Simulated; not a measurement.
# Se2Ni3, LDA with spin-orbit coupling: a self-consistent calculation at fixed positions

Program: an electronic-structure code (development build), plane waves with its own PAW datasets. The cell matches entry 1537620 of the Crystallography Open Database, at 1.048 times its volume per atom.

## Input

Lengths are in Å, energies in eV and positions fractional. Keys for the starting density, mixing and convergence are left out.

```yaml
crystal:
  lattice:
    - [4.306652, 0.0, 0.0]
    - [-0.048856, 4.306378, 0.0]
    - [-0.048856, -0.049415, 4.306094]
  atoms:
    - { symbol: Se, position: [0.25, 0.25, 0.25] }
    - { symbol: Se, position: [0.75, 0.75, 0.75] }
    - { symbol: Ni, position: [0.5, 0.25, 0.75], spin: 2, spin_axis: [-0.01134, -0.01147, 0.99987] }
    - { symbol: Ni, position: [0.75, 0.5, 0.25], spin: 2, spin_axis: [-0.01134, -0.01147, 0.99987] }
    - { symbol: Ni, position: [0.25, 0.75, 0.5], spin: 2, spin_axis: [-0.01134, -0.01147, 0.99987] }
kpoints:
  mp_grid: { grid: [4, 4, 4], shift: [0.0, 0.0, 0.0] }
magnetization:
  noncollinear: true
  spin_orbit: true
scf:
  occupations: { method: gaussian, width: 0.0167 }
hamiltonian:
  pseudopotentials: { kind: paw_fr }
  xc: lda
basis:
  ecutwfc: 420
```

## Result

- Free energy: -28089.0583 eV per cell, -5617.8117 eV per atom (its zero depends on the PAW datasets)
- Energy extrapolated to zero smearing: -28089.0580 eV per cell
- Valence electrons: 86
- k-points at the start of the run: 64
- Spin: spinor wavefunctions, with every site's spin moment under 0.01 μB

Electrons near each atom are the smooth valence density's integral over a sphere (radii in Å: Se 1.40, Ni 1.38). The spheres may overlap, only waves up to 11 Å⁻¹ are summed, and the values aren't ionic charges.

| Atom | Electrons |
|---|---|
| Se 1 | 15.27 |
| Se 2 | 15.27 |
| Ni 3 | 17.82 |
| Ni 4 | 17.82 |
| Ni 5 | 17.82 |

Long-wave Fourier components of the smooth valence density, as its integral over the cell times exp(-iG·r), in electrons:

| h k l | d, Å | Re | Im |
|---|---|---|---|
| 0 1 0 | 4.306 | -15.5 | 0.00 |
| 0 0 1 | 4.306 | -15.5 | 0.00 |
| 1 0 0 | 4.306 | -15.5 | 0.00 |
| 0 1 -1 | 3.062 | 8.17 | -27.5 |
| 1 -1 0 | 3.062 | 8.17 | -27.5 |
| 1 0 -1 | 3.062 | 8.17 | 27.5 |
| 0 1 1 | 3.027 | -8.09 | 0.00 |
| 1 1 0 | 3.027 | -8.09 | 0.00 |
| 1 0 1 | 3.027 | -8.09 | 0.00 |
| 1 1 -1 | 2.496 | 12.3 | 0.00 |
| 1 -1 1 | 2.496 | 12.3 | 0.00 |
| 1 -1 -1 | 2.496 | 12.3 | 0.00 |
| 1 1 1 | 2.458 | -36.5 | 0.00 |
| 0 2 0 | 2.153 | -27.8 | 0.00 |

This state isn't known to be the ground state.
